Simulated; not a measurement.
# Cd4Pd3Ag, r2SCAN: a self-consistent calculation at fixed positions

Program: an electronic-structure code (development build), plane waves with its own PAW datasets. The cell is a crystal's, with a point defect. It was generated, and needn't be a real material.

## Input

Lengths are in Å, energies in eV and positions fractional. Keys for the starting density, mixing and convergence are left out.

```yaml
crystal:
  lattice:
    - [3.151006, 3.126121, -3.710255]
    - [-3.064744, 3.015807, 3.690199]
    - [3.064327, 0.031105, 3.663916]
  atoms:
    - { symbol: Cd, position: [0.031883, 0.98629, 0.989666] }
    - { symbol: Cd, position: [0.483956, 0.534974, 0.998886] }
    - { symbol: Cd, position: [0.74285, 0.282197, 0.506892] }
    - { symbol: Cd, position: [0.250016, 0.807247, 0.461863] }
    - { symbol: Pd, position: [0.297281, 0.239601, 0.528875] }
    - { symbol: Ag, position: [0.76864, 0.753072, 0.528951] }
    - { symbol: Pd, position: [0.551948, 0.057894, 0.974832] }
    - { symbol: Pd, position: [0.992096, 0.48107, 0.979293] }
kpoints:
  mp_grid: { grid: [4, 4, 4], shift: [0.5, 0.5, 0.0] }
magnetization:
  spin_polarized: false
scf:
  occupations: { method: fermi_dirac }
  lower_state_search: "off"
hamiltonian:
  pseudopotentials: { kind: paw }
  xc: r2scan
basis:
  ecutwfc: 500
```

## Result

- Free energy: -61635.1798 eV per cell, -7704.3975 eV per atom (its zero depends on the PAW datasets)
- Energy extrapolated to zero smearing: -61635.1472 eV per cell
- Valence electrons: 153
- k-points at the start of the run: 32
- Spin: not polarised

Electrons near each atom are the smooth valence density's integral over a sphere (radii in Å: Cd 1.40, Pd 1.40, Ag 1.40). The spheres may overlap, only waves up to 11 Å⁻¹ are summed, and the values aren't ionic charges.

| Atom | Electrons |
|---|---|
| Cd 1 | 18.89 |
| Cd 2 | 18.83 |
| Cd 3 | 19.02 |
| Cd 4 | 18.94 |
| Pd 5 | 17.49 |
| Ag 6 | 18.19 |
| Pd 7 | 17.40 |
| Pd 8 | 17.35 |

Long-wave Fourier components of the smooth valence density, as its integral over the cell times exp(-iG·r), in electrons:

| h k l | d, Å | Re | Im |
|---|---|---|---|
| 1 0 0 | 5.220 | -2.85 | 2.02 |
| 0 1 0 | 5.100 | 3.36 | -1.91 |
| 1 -1 0 | 4.757 | -0.07 | -15.9 |
| 0 0 1 | 4.702 | -0.23 | 7.84 |
| 1 -1 -1 | 3.682 | 4.18 | 11.2 |
| 0 1 1 | 3.660 | 0.85 | -1.60 |
| 1 0 -1 | 3.644 | 8.42 | -1.56 |
| 1 0 1 | 3.361 | -1.65 | -1.27 |
| 0 1 -1 | 3.284 | -7.98 | -1.37 |
| 1 -1 1 | 3.085 | 4.82 | 18.7 |
| 1 1 0 | 3.070 | 8.19 | -0.06 |
| 2 -1 0 | 2.847 | -5.97 | -11.6 |
| 1 -2 0 | 2.789 | 2.39 | -21.4 |
| 2 -1 -1 | 2.615 | 0.17 | -16.9 |

This state isn't known to be the ground state.
